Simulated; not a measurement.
# Br2K2F8P, r2SCAN: a self-consistent calculation at fixed positions

Program: an electronic-structure code (development build), plane waves with its own PAW datasets. The cell is a crystal's, with a point defect. It was generated, and needn't be a real material.

## Input

Lengths are in Å, energies in eV and positions fractional. Keys for the starting density, mixing and convergence are left out.

```yaml
crystal:
  lattice:
    - [0.060816, 6.440896, 0.0209]
    - [6.336992, 0.060816, -0.018843]
    - [3.215972, 3.231924, -5.82191]
  atoms:
    - { symbol: Br, position: [0.494416, 0.993817, 0.997305] }
    - { symbol: Br, position: [0.997614, 0.504625, 0.995526] }
    - { symbol: K, position: [0.748388, 0.749327, 0.501911] }
    - { symbol: K, position: [0.252618, 0.246264, 0.499074] }
    - { symbol: F, position: [0.533935, 0.036699, 0.239298] }
    - { symbol: F, position: [0.03848, 0.221691, 0.243632] }
    - { symbol: F, position: [0.224747, 0.714929, 0.254623] }
    - { symbol: F, position: [0.716536, 0.52482, 0.251978] }
    - { symbol: F, position: [0.974242, 0.773665, 0.756445] }
    - { symbol: F, position: [0.467573, 0.970055, 0.757494] }
    - { symbol: F, position: [0.27294, 0.469533, 0.753104] }
    - { symbol: F, position: [0.773118, 0.27097, 0.756508] }
    - { symbol: P, position: [0.835428, 0.807661, 0.981106] }
kpoints:
  mp_grid: { grid: [3, 3, 3], shift: [0.0, 0.0, 0.5] }
magnetization:
  spin_polarized: false
scf:
  occupations: { method: gaussian, width: 0.052 }
  lower_state_search: "off"
hamiltonian:
  pseudopotentials: { kind: paw }
  xc: r2scan
basis:
  ecutwfc: 500
```

## Result

- Free energy: -15898.2961 eV per cell, -1222.9459 eV per atom (its zero depends on the PAW datasets)
- Energy extrapolated to zero smearing: -15898.2864 eV per cell
- Valence electrons: 93
- k-points at the start of the run: 14
- Spin: not polarised

Electrons near each atom are the smooth valence density's integral over a sphere (radii in Å: Br 1.40, K 1.40, F 0.96, P 1.39). The spheres may overlap, only waves up to 11 Å⁻¹ are summed, and the values aren't ionic charges.

| Atom | Electrons |
|---|---|
| Br 1 | 6.28 |
| Br 2 | 6.68 |
| K 3 | 7.80 |
| K 4 | 7.81 |
| F 5 | 6.65 |
| F 6 | 6.66 |
| F 7 | 6.66 |
| F 8 | 6.78 |
| F 9 | 6.92 |
| F 10 | 6.68 |
| F 11 | 6.68 |
| F 12 | 6.65 |
| P 13 | 5.97 |

Long-wave Fourier components of the smooth valence density, as its integral over the cell times exp(-iG·r), in electrons:

| h k l | d, Å | Re | Im |
|---|---|---|---|
| 0 0 1 | 5.823 | 0.76 | 0.56 |
| 1 0 0 | 5.651 | 1.38 | 2.26 |
| 1 0 1 | 5.620 | 1.48 | 3.69 |
| 0 1 1 | 5.580 | 0.90 | 3.44 |
| 0 1 0 | 5.552 | 1.02 | 2.78 |
| 1 1 1 | 4.560 | -14.2 | 1.73 |
| 1 -1 0 | 4.474 | -9.09 | -0.54 |
| 1 1 0 | 3.591 | -19.8 | 2.36 |
| 1 1 2 | 3.590 | -20.6 | 1.13 |
| 1 -1 -1 | 3.563 | -16.9 | 0.37 |
| 1 -1 1 | 3.533 | -16.5 | -0.84 |
| 1 0 -1 | 3.334 | 1.58 | 1.59 |
| 0 1 2 | 3.319 | -0.33 | 2.16 |
| 1 0 2 | 3.315 | 1.30 | 2.91 |

This state isn't known to be the ground state.
